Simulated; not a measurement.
# Se4Te2Bi2, a composed functional: a self-consistent calculation at fixed positions

Program: an electronic-structure code (development build), plane waves with its own PAW datasets. The cell is a known structure type with other elements put in, at an estimated volume. It was generated, and needn't be a real material.

## Input

Lengths are in Å, energies in eV and positions fractional. Keys for the starting density, mixing and convergence are left out.

```yaml
crystal:
  lattice:
    - [0.0, 6.49251, 0.0]
    - [6.49251, 0.0, 0.0]
    - [3.246255, 3.246255, -6.202627]
  atoms:
    - { symbol: Se, position: [0.375, 0.385, 0.75] }
    - { symbol: Se, position: [0.615, 0.125, 0.25] }
    - { symbol: Se, position: [0.875, 0.865, 0.75] }
    - { symbol: Se, position: [0.135, 0.625, 0.25] }
    - { symbol: Te, position: [0.0, 0.0, 0.0] }
    - { symbol: Te, position: [0.75, 0.25, 0.5] }
    - { symbol: Bi, position: [0.5, 0.5, 0.0] }
    - { symbol: Bi, position: [0.25, 0.75, 0.5] }
kpoints:
  mp_grid: { grid: [2, 2, 2], shift: [0, 0, 0] }
magnetization:
  spin_polarized: false
scf:
  occupations: { method: gaussian, width: 0.0608 }
hamiltonian:
  pseudopotentials: { kind: paw }
  xc: { preset: r2scan0, exx: 0.288 }
basis:
  ecutwfc: 500
```

## Result

The hybrid ran on the mesh above. Its free energy and density were then corrected to a 3×3×3 mesh, by adding the change that an r2SCAN run showed between the two meshes.

- Free energy: -60710.0471 eV per cell, -7588.7559 eV per atom (its zero depends on the PAW datasets)
- Valence electrons: 126
- k-points at the start of the run: 4
- Spin: not polarised

Electrons near each atom are the smooth valence density's integral over a sphere (radii in Å: Se 1.40, Te 1.40, Bi 1.40). The spheres may overlap, only waves up to 11 Å⁻¹ are summed, and the values aren't ionic charges.

| Atom | Electrons |
|---|---|
| Se 1 | 14.97 |
| Se 2 | 14.97 |
| Se 3 | 14.97 |
| Se 4 | 14.97 |
| Te 5 | 13.95 |
| Te 6 | 13.95 |
| Bi 7 | 12.77 |
| Bi 8 | 12.77 |

Long-wave Fourier components of the smooth valence density, as its integral over the cell times exp(-iG·r), in electrons:

| h k l | d, Å | Re | Im |
|---|---|---|---|
| 0 1 0 | 5.752 | 0.09 | -0.09 |
| 0 1 1 | 5.752 | 0.09 | 0.09 |
| 1 0 0 | 5.752 | 0.09 | 0.09 |
| 1 0 1 | 5.752 | 0.09 | -0.09 |
| 1 1 0 | 3.690 | 40.7 | 48.7 |
| 1 1 2 | 3.690 | 40.7 | -48.7 |
| 1 -1 1 | 3.690 | 40.7 | 48.7 |
| 1 -1 -1 | 3.690 | 40.7 | -48.7 |
| 0 1 2 | 3.488 | 2.52 | -2.52 |
| 0 1 -1 | 3.488 | 2.52 | 2.52 |
| 1 0 2 | 3.488 | 2.52 | 2.52 |
| 1 0 -1 | 3.488 | 2.52 | -2.52 |
| 0 2 1 | 3.246 | -8.41 | 0.00 |
| 2 0 1 | 3.246 | -8.41 | 0.00 |

This state isn't known to be the ground state.
